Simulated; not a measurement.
# Y2Cs6F12I4C2H4, PBE: a self-consistent calculation at fixed positions

Program: an electronic-structure code (development build), plane waves with its own PAW datasets. The cell is a stack of two films. It was generated, and needn't be a real material.

## Input

Lengths are in Å, energies in eV and positions fractional. Keys for the starting density, mixing and convergence are left out.

```yaml
crystal:
  lattice:
    - [6.767488, 0.239444, 0.041467]
    - [0.245641, 7.039972, -0.155894]
    - [0.085174, -0.312128, 14.584573]
  atoms:
    - { symbol: "Y", position: [0.241371, 0.946401, 0.264491] }
    - { symbol: "Y", position: [0.73901, 0.444152, 0.595662] }
    - { symbol: Cs, position: [0.740123, 0.446117, 0.262675] }
    - { symbol: Cs, position: [0.2383, 0.945713, 0.596098] }
    - { symbol: F, position: [0.239767, 0.234035, 0.261757] }
    - { symbol: F, position: [0.739091, 0.734621, 0.594836] }
    - { symbol: F, position: [0.527796, 0.945189, 0.262509] }
    - { symbol: F, position: [0.025825, 0.445802, 0.594262] }
    - { symbol: F, position: [0.239477, 0.654585, 0.263668] }
    - { symbol: F, position: [0.741866, 0.154719, 0.593751] }
    - { symbol: F, position: [0.94953, 0.943569, 0.264302] }
    - { symbol: F, position: [0.447371, 0.443124, 0.593457] }
    - { symbol: F, position: [0.237572, 0.943028, 0.124225] }
    - { symbol: F, position: [0.740725, 0.443256, 0.456288] }
    - { symbol: F, position: [0.739457, 0.442162, 0.070203] }
    - { symbol: F, position: [0.240025, 0.946053, 0.40277] }
    - { symbol: Cs, position: [0.739395, 0.944553, 0.09663] }
    - { symbol: Cs, position: [0.240096, 0.445307, 0.428511] }
    - { symbol: Cs, position: [0.241013, 0.446977, 0.096331] }
    - { symbol: Cs, position: [0.737531, 0.941787, 0.426135] }
    - { symbol: I, position: [0.631901, 0.736189, 0.69308] }
    - { symbol: I, position: [0.743861, 0.237084, 0.854584] }
    - { symbol: I, position: [0.14976, 0.741098, 0.77896] }
    - { symbol: I, position: [0.26659, 0.232757, 0.941942] }
    - { symbol: C, position: [0.448873, 0.235734, 0.819999] }
    - { symbol: C, position: [0.563721, 0.734115, 0.980372] }
    - { symbol: H, position: [0.415056, 0.128098, 0.779466] }
    - { symbol: H, position: [0.537603, 0.624407, 0.942885] }
    - { symbol: H, position: [0.420955, 0.349612, 0.779422] }
    - { symbol: H, position: [0.539974, 0.850973, 0.942367] }
kpoints:
  mp_grid: { grid: [3, 3, 2], shift: [0.0, 0.5, 0.0] }
magnetization:
  spin_polarized: false
scf:
  occupations: { method: fermi_dirac }
  lower_state_search: "off"
hamiltonian:
  pseudopotentials: { kind: paw }
  xc: pbe
basis:
  ecutwfc: 420
```

## Result

- Free energy: -82049.6391 eV per cell, -2734.9880 eV per atom (its zero depends on the PAW datasets)
- Energy extrapolated to zero smearing: -82049.5673 eV per cell
- Valence electrons: 240
- k-points at the start of the run: 10
- Spin: not polarised

Electrons near each atom are the smooth valence density's integral over a sphere (radii in Å: Y 1.40, Cs 1.40, F 0.96, I 1.40, C 1.06, H 0.66). The spheres may overlap, only waves up to 11 Å⁻¹ are summed, and the values aren't ionic charges.

| Atom | Electrons |
|---|---|
| Y 1 | 9.93 |
| Y 2 | 9.93 |
| Cs 3 | 6.69 |
| Cs 4 | 6.73 |
| F 5 | 6.75 |
| F 6 | 7.12 |
| F 7 | 6.79 |
| F 8 | 6.77 |
| F 9 | 6.75 |
| F 10 | 6.73 |
| F 11 | 6.78 |
| F 12 | 6.76 |
| F 13 | 6.72 |
| F 14 | 6.74 |
| F 15 | 6.61 |
| F 16 | 6.75 |
| Cs 17 | 6.73 |
| Cs 18 | 6.71 |
| Cs 19 | 6.81 |
| Cs 20 | 6.71 |
| I 21 | 16.40 |
| I 22 | 15.17 |
| I 23 | 15.11 |
| I 24 | 15.25 |
| C 25 | 4.41 |
| C 26 | 4.06 |
| H 27 | 1.03 |
| H 28 | 1.07 |
| H 29 | 0.96 |
| H 30 | 0.98 |

Long-wave Fourier components of the smooth valence density, as its integral over the cell times exp(-iG·r), in electrons:

| h k l | d, Å | Re | Im |
|---|---|---|---|
| 0 0 1 | 14.573 | -14.4 | 6.02 |
| 0 0 2 | 7.287 | -18.2 | -11.6 |
| 0 1 0 | 7.022 | 0.71 | 0.01 |
| 1 0 0 | 6.755 | -13.3 | -1.72 |
| 0 1 -1 | 6.438 | 10.3 | 2.94 |
| 0 1 1 | 6.219 | 10.6 | -40.8 |
| 1 0 1 | 6.162 | -28.9 | -26.2 |
| 1 0 -1 | 6.095 | 23.2 | -9.54 |
| 0 1 -2 | 5.172 | -43.7 | -48.0 |
| 1 1 0 | 5.049 | 5.65 | -16.1 |
| 1 0 2 | 4.989 | 17.1 | 19.7 |
| 0 1 2 | 4.948 | 1.34 | -14.5 |
| 1 0 -2 | 4.919 | -25.2 | 12.2 |
| 0 0 3 | 4.858 | 5.86 | 32.1 |

This state isn't known to be the ground state.
